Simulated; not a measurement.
# Nd2Co2Sb4, r2SCAN: a self-consistent calculation at fixed positions

Program: an electronic-structure code (development build), plane waves with its own PAW datasets. The cell is a known structure type with other elements put in, at an estimated volume. It was generated, and needn't be a real material.

## Input

Lengths are in Å, energies in eV and positions fractional. Keys for the starting density, mixing and convergence are left out.

```yaml
crystal:
  lattice:
    - [4.475665, 0.0, 0.0]
    - [2.237832, -9.285466, 0.0]
    - [0.0, 0.0, -4.392131]
  atoms:
    - { symbol: Nd, position: [0.1043, 0.7914, 0.75] }
    - { symbol: Nd, position: [0.8957, 0.2086, 0.25] }
    - { symbol: Co, position: [0.7502, 0.4996, 0.75] }
    - { symbol: Co, position: [0.2498, 0.5004, 0.25] }
    - { symbol: Sb, position: [0.464, 0.072, 0.75] }
    - { symbol: Sb, position: [0.536, 0.928, 0.25] }
    - { symbol: Sb, position: [0.319, 0.362, 0.75] }
    - { symbol: Sb, position: [0.681, 0.638, 0.25] }
kpoints:
  mp_grid: { grid: [4, 2, 4], shift: [0.5, 0.0, 0.5] }
magnetization:
  spin_polarized: false
scf:
  occupations: { method: fermi_dirac }
  lower_state_search: standard
hamiltonian:
  pseudopotentials: { kind: paw }
  xc: r2scan
basis:
  ecutwfc: 500
```

## Result

- Free energy: -50945.9340 eV per cell, -6368.2417 eV per atom (its zero depends on the PAW datasets)
- Energy extrapolated to zero smearing: -50945.4941 eV per cell
- Valence electrons: 122
- k-points at the start of the run: 16 (the crystal's symmetry wasn't imposed)
- Spin: not polarised

Electrons near each atom are the smooth valence density's integral over a sphere (radii in Å: Nd 1.40, Co 1.39, Sb 1.40). The spheres may overlap, only waves up to 11 Å⁻¹ are summed, and the values aren't ionic charges.

| Atom | Electrons |
|---|---|
| Nd 1 | 11.47 |
| Nd 2 | 11.47 |
| Co 3 | 16.69 |
| Co 4 | 16.69 |
| Sb 5 | 13.48 |
| Sb 6 | 13.48 |
| Sb 7 | 13.36 |
| Sb 8 | 13.36 |

Long-wave Fourier components of the smooth valence density, as its integral over the cell times exp(-iG·r), in electrons:

| h k l | d, Å | Re | Im |
|---|---|---|---|
| 0 1 0 | 9.286 | -19.3 | 0.00 |
| 0 2 0 | 4.643 | 23.5 | 0.00 |
| 1 0 0 | 4.351 | -16.8 | 0.00 |
| 1 1 0 | 4.351 | -16.8 | 0.00 |
| 0 1 1 | 3.970 | 9.18 | 0.00 |
| 0 1 -1 | 3.970 | -9.18 | 0.00 |
| 1 -1 0 | 3.627 | -2.51 | 0.00 |
| 1 2 0 | 3.627 | -2.51 | 0.00 |
| 0 2 1 | 3.191 | -10.8 | 0.00 |
| 0 2 -1 | 3.191 | 10.8 | 0.00 |
| 0 3 0 | 3.095 | -15.6 | 0.00 |
| 1 0 1 | 3.091 | 3.06 | 0.00 |
| 1 0 -1 | 3.091 | -3.06 | 0.00 |
| 1 1 1 | 3.091 | -3.07 | 0.00 |

This state isn't known to be the ground state.
